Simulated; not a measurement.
# MgLiGaPd, a composed functional: a self-consistent calculation at fixed positions

Program: an electronic-structure code (development build), plane waves with its own PAW datasets. The cell is a known structure type with other elements put in, then strained and with its atoms displaced. It was generated, and needn't be a real material.

## Input

Lengths are in Å, energies in eV and positions fractional. Keys for the starting density, mixing and convergence are left out.

```yaml
crystal:
  lattice:
    - [0.009558, 3.044067, 3.037185]
    - [3.01147, 0.03696, 3.009782]
    - [3.052177, 3.057371, -0.003747]
  atoms:
    - { symbol: Mg, position: [0.424033, 0.4902, 0.582026] }
    - { symbol: Li, position: [0.764549, 0.761799, 0.755634] }
    - { symbol: Ga, position: [0.003466, 0.05337, 0.947889] }
    - { symbol: Pd, position: [0.304925, 0.235031, 0.246076] }
kpoints:
  mp_grid: { grid: [5, 5, 5], shift: [0.5, 0.5, 0.5] }
magnetization:
  spin_polarized: false
scf:
  occupations: { method: fermi_dirac, width: 0.0436 }
  lower_state_search: "off"
hamiltonian:
  pseudopotentials: { kind: paw }
  xc: { exchange: { rpbe: 0.61, b88: 0.39 }, correlation: pbesol }
basis:
  ecutwfc: 420
```

## Result

- Free energy: -12924.0883 eV per cell, -3231.0221 eV per atom (its zero depends on the PAW datasets)
- Energy extrapolated to zero smearing: -12924.0835 eV per cell
- Valence electrons: 44
- k-points at the start of the run: 63
- Spin: not polarised

Electrons near each atom are the smooth valence density's integral over a sphere (radii in Å: Mg 1.40, Li 1.40, Ga 1.40, Pd 1.40). The spheres may overlap, only waves up to 11 Å⁻¹ are summed, and the values aren't ionic charges.

| Atom | Electrons |
|---|---|
| Mg 1 | 9.42 |
| Li 2 | 3.12 |
| Ga 3 | 12.31 |
| Pd 4 | 17.58 |

Long-wave Fourier components of the smooth valence density, as its integral over the cell times exp(-iG·r), in electrons:

| h k l | d, Å | Re | Im |
|---|---|---|---|
| 0 0 1 | 3.519 | 3.14 | -4.06 |
| 1 1 1 | 3.513 | 4.79 | 10.2 |
| 1 0 0 | 3.498 | -1.16 | -13.9 |
| 0 1 0 | 3.456 | 3.07 | -14.5 |
| 1 0 1 | 3.032 | 2.83 | 6.45 |
| 0 1 1 | 3.027 | 2.01 | -4.42 |
| 1 1 0 | 3.025 | 1.42 | 3.71 |
| 1 1 2 | 2.160 | 21.8 | -2.67 |
| 1 0 -1 | 2.151 | 19.2 | -0.50 |
| 2 1 1 | 2.150 | 20.9 | -2.34 |
| 0 1 -1 | 2.133 | 20.2 | -0.73 |
| 1 2 1 | 2.129 | 22.1 | -3.56 |
| 1 -1 0 | 2.124 | 21.1 | 1.22 |
| 2 1 2 | 1.838 | -2.12 | -2.28 |

This state isn't known to be the ground state.
